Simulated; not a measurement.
# Sn2Ba2Zn2, LDA: a self-consistent calculation at fixed positions

Program: an electronic-structure code (development build), plane waves with its own PAW datasets. The cell is strained, with displaced atoms. It was generated, and needn't be a real material.

## Input

Lengths are in Å, energies in eV and positions fractional. Keys for the starting density, mixing and convergence are left out.

```yaml
crystal:
  lattice:
    - [2.327599, 4.251954, 0.055155]
    - [-2.15419, 4.151837, -0.038281]
    - [0.195721, 0.020407, 9.833298]
  atoms:
    - { symbol: Sn, position: [0.339063, 0.317177, 0.248461] }
    - { symbol: Sn, position: [0.66829, 0.677227, 0.74932] }
    - { symbol: Ba, position: [0.011333, 0.990642, 0.999628] }
    - { symbol: Ba, position: [0.009567, 0.997644, 0.500992] }
    - { symbol: Zn, position: [0.331347, 0.34433, 0.74833] }
    - { symbol: Zn, position: [0.663639, 0.671429, 0.246205] }
kpoints:
  mp_grid: { grid: [5, 5, 2], shift: [0.5, 0.0, 0.0] }
magnetization:
  spin_polarized: false
scf:
  occupations: { method: fermi_dirac }
  lower_state_search: "off"
hamiltonian:
  pseudopotentials: { kind: paw }
  xc: lda
basis:
  ecutwfc: 420
```

## Result

- Free energy: -29813.8089 eV per cell, -4968.9682 eV per atom (its zero depends on the PAW datasets)
- Energy extrapolated to zero smearing: -29813.7778 eV per cell
- Valence electrons: 72
- k-points at the start of the run: 26
- Spin: not polarised

Electrons near each atom are the smooth valence density's integral over a sphere (radii in Å: Sn 1.40, Ba 1.40, Zn 1.40). The spheres may overlap, only waves up to 11 Å⁻¹ are summed, and the values aren't ionic charges.

| Atom | Electrons |
|---|---|
| Sn 1 | 12.38 |
| Sn 2 | 12.38 |
| Ba 3 | 7.36 |
| Ba 4 | 7.35 |
| Zn 5 | 11.24 |
| Zn 6 | 11.26 |

Long-wave Fourier components of the smooth valence density, as the integral over the cell of the density times exp(-iG·r), in electrons:

| h k l | d, Å | Re | Im |
|---|---|---|---|
| 0 0 1 | 9.827 | 0.23 | 0.08 |
| 0 0 2 | 4.913 | -30.4 | -1.08 |
| 1 1 0 | 4.199 | -10.2 | 0.07 |
| 1 0 0 | 4.022 | -9.71 | -0.60 |
| 0 1 0 | 3.882 | -8.28 | 0.71 |
| 1 1 1 | 3.865 | -0.32 | 0.51 |
| 1 1 -1 | 3.857 | 0.15 | -0.52 |
| 1 0 1 | 3.773 | -0.63 | 0.80 |
| 1 0 -1 | 3.674 | 0.28 | -0.56 |
| 0 1 -1 | 3.653 | 1.36 | 1.42 |
| 0 1 1 | 3.569 | -1.36 | -0.69 |
| 0 0 3 | 3.276 | -0.49 | 0.08 |
| 1 1 2 | 3.196 | 25.5 | -0.16 |
| 1 1 -2 | 3.188 | 25.7 | -0.96 |

This state isn't known to be the ground state.
